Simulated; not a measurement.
# In4Co6S4, r2SCAN: a self-consistent calculation at fixed positions

Program: an electronic-structure code (development build), plane waves with its own PAW datasets. The cell is a slab in vacuum. It was generated, and needn't be a real material.

## Input

Lengths are in Å, energies in eV and positions fractional. Keys for the starting density, mixing and convergence are left out.

```yaml
crystal:
  lattice:
    - [9.054751, 0.0, 0.0]
    - [-1.532066, -5.037021, 0.0]
    - [0.0, 0.0, 20.80791894]
  atoms:
    - { symbol: In, position: [0.310124, 0.815158, 0.46879059] }
    - { symbol: In, position: [0.762168, 0.566284, 0.5706736] }
    - { symbol: Co, position: [0.808216, 0.309871, 0.46922962] }
    - { symbol: Co, position: [0.271174, 0.058476, 0.57673167] }
    - { symbol: Co, position: [0.311393, 0.317819, 0.46737184] }
    - { symbol: Co, position: [0.757079, 0.081446, 0.57420629] }
    - { symbol: Co, position: [0.078478, 0.471134, 0.40849832] }
    - { symbol: Co, position: [0.533238, 0.17997, 0.52758056] }
    - { symbol: S, position: [0.93622, 0.691236, 0.44769531] }
    - { symbol: S, position: [0.402247, 0.445052, 0.56398024] }
    - { symbol: S, position: [0.655354, 0.924375, 0.48545305] }
    - { symbol: S, position: [0.110069, 0.684943, 0.59150168] }
    - { symbol: In, position: [0.577714, 0.45061, 0.4092479] }
    - { symbol: In, position: [0.036401, 0.186216, 0.5168871] }
kpoints:
  mp_grid: { grid: [2, 4, 1], shift: [0.0, 0.0, 0.0] }
magnetization:
  spin_polarized: false
scf:
  occupations: { method: fermi_dirac }
  lower_state_search: "off"
hamiltonian:
  pseudopotentials: { kind: paw }
  xc: r2scan
efield:
  axis: 3
  dipole_correction: true
basis:
  ecutwfc: 500
```

## Result

- Free energy: -56853.5420 eV per cell, -4060.9673 eV per atom (its zero depends on the PAW datasets)
- Energy extrapolated to zero smearing: -56853.2682 eV per cell
- Valence electrons: 178
- k-points at the start of the run: 6
- Spin: not polarised

Electrons near each atom are the smooth valence density's integral over a sphere (radii in Å: In 1.40, Co 1.39, S 1.32). The spheres may overlap, only waves up to 11 Å⁻¹ are summed, and the values aren't ionic charges.

| Atom | Electrons |
|---|---|
| In 1 | 11.51 |
| In 2 | 11.50 |
| Co 3 | 17.30 |
| Co 4 | 17.07 |
| Co 5 | 16.79 |
| Co 6 | 16.76 |
| Co 7 | 16.49 |
| Co 8 | 17.10 |
| S 9 | 5.55 |
| S 10 | 5.60 |
| S 11 | 5.70 |
| S 12 | 5.30 |
| In 13 | 11.36 |
| In 14 | 11.49 |

Long-wave Fourier components of the smooth valence density, as its integral over the cell times exp(-iG·r), in electrons:

| h k l | d, Å | Re | Im |
|---|---|---|---|
| 0 0 1 | 20.808 | -163 | 3.02 |
| 0 0 2 | 10.404 | 124 | -5.54 |
| 1 0 0 | 8.663 | -4.01 | -0.47 |
| 1 0 1 | 7.997 | 0.42 | -3.42 |
| 1 0 -1 | 7.997 | 9.25 | 3.94 |
| 0 0 3 | 6.936 | -73.0 | 6.93 |
| 1 0 2 | 6.657 | 1.44 | 7.15 |
| 1 0 -2 | 6.657 | -15.3 | -6.73 |
| 1 0 3 | 5.414 | -2.02 | -9.69 |
| 1 0 -3 | 5.414 | 20.6 | 8.65 |
| 0 0 4 | 5.202 | 23.6 | -6.50 |
| 1 -1 0 | 5.038 | -17.9 | -13.5 |
| 0 1 0 | 5.037 | -7.86 | -47.2 |
| 1 -1 1 | 4.896 | 23.4 | 14.9 |

This state isn't known to be the ground state.
